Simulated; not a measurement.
# Ce2Sn2Au2, a composed functional: a self-consistent calculation at fixed positions

Program: an electronic-structure code (development build), plane waves with its own PAW datasets. The cell is disordered. It was generated, and needn't be a real material.

## Input

Lengths are in Å, energies in eV and positions fractional. Keys for the starting density, mixing and convergence are left out.

```yaml
crystal:
  lattice:
    - [5.059885, 0.965962, -0.42276]
    - [-0.118578, 6.34073, -0.034752]
    - [0.10297, -0.167156, 5.047113]
  atoms:
    - { symbol: Ce, position: [0.090151, 0.671135, 0.119488] }
    - { symbol: Ce, position: [0.723258, 0.467591, 0.581477] }
    - { symbol: Sn, position: [0.525681, 0.26821, 0.062975] }
    - { symbol: Sn, position: [0.673434, 0.946028, 0.715132] }
    - { symbol: Au, position: [0.240722, 0.162675, 0.45676] }
    - { symbol: Au, position: [0.063845, 0.136435, 0.944912] }
kpoints:
  mp_grid: { grid: [4, 3, 4], shift: [0.5, 0.0, 0.0] }
magnetization:
  spin_polarized: false
scf:
  occupations: { method: fermi_dirac }
  lower_state_search: "off"
hamiltonian:
  pseudopotentials: { kind: paw }
  xc: { exchange: { b88: 0.58, rpw86: 0.42 }, correlation: pbesol }
basis:
  ecutwfc: 420
```

## Result

- Free energy: -51828.0077 eV per cell, -8638.0013 eV per atom (its zero depends on the PAW datasets)
- Energy extrapolated to zero smearing: -51827.7025 eV per cell
- Valence electrons: 90
- k-points at the start of the run: 24
- Spin: not polarised

Electrons near each atom are the smooth valence density's integral over a sphere (radii in Å: Ce 1.40, Sn 1.40, Au 1.40). The spheres may overlap, only waves up to 11 Å⁻¹ are summed, and the values aren't ionic charges.

| Atom | Electrons |
|---|---|
| Ce 1 | 9.33 |
| Ce 2 | 9.43 |
| Sn 3 | 12.53 |
| Sn 4 | 12.46 |
| Au 5 | 17.96 |
| Au 6 | 18.05 |

Long-wave Fourier components of the smooth valence density, as the integral over the cell of the density times exp(-iG·r), in electrons:

| h k l | d, Å | Re | Im |
|---|---|---|---|
| 0 1 0 | 6.248 | 16.3 | -28.8 |
| 1 0 0 | 5.084 | 4.76 | -6.47 |
| 0 0 1 | 5.037 | 6.36 | 6.28 |
| 1 1 0 | 4.312 | -9.36 | -4.97 |
| 0 1 -1 | 3.976 | 3.97 | -12.6 |
| 0 1 1 | 3.869 | -0.41 | 6.81 |
| 1 0 -1 | 3.695 | 22.8 | 0.67 |
| 1 -1 0 | 3.656 | 17.0 | -9.50 |
| 1 0 1 | 3.472 | -6.50 | -0.11 |
| 1 1 -1 | 3.399 | 10.5 | 13.2 |
| 1 1 1 | 3.165 | 20.7 | 7.34 |
| 0 2 0 | 3.124 | -7.09 | -17.5 |
| 1 -1 -1 | 3.000 | 10.6 | 0.73 |
| 1 -1 1 | 2.920 | -15.9 | 5.51 |

This state isn't known to be the ground state. Spin polarisation was switched off, and a magnetic state may lie much lower.
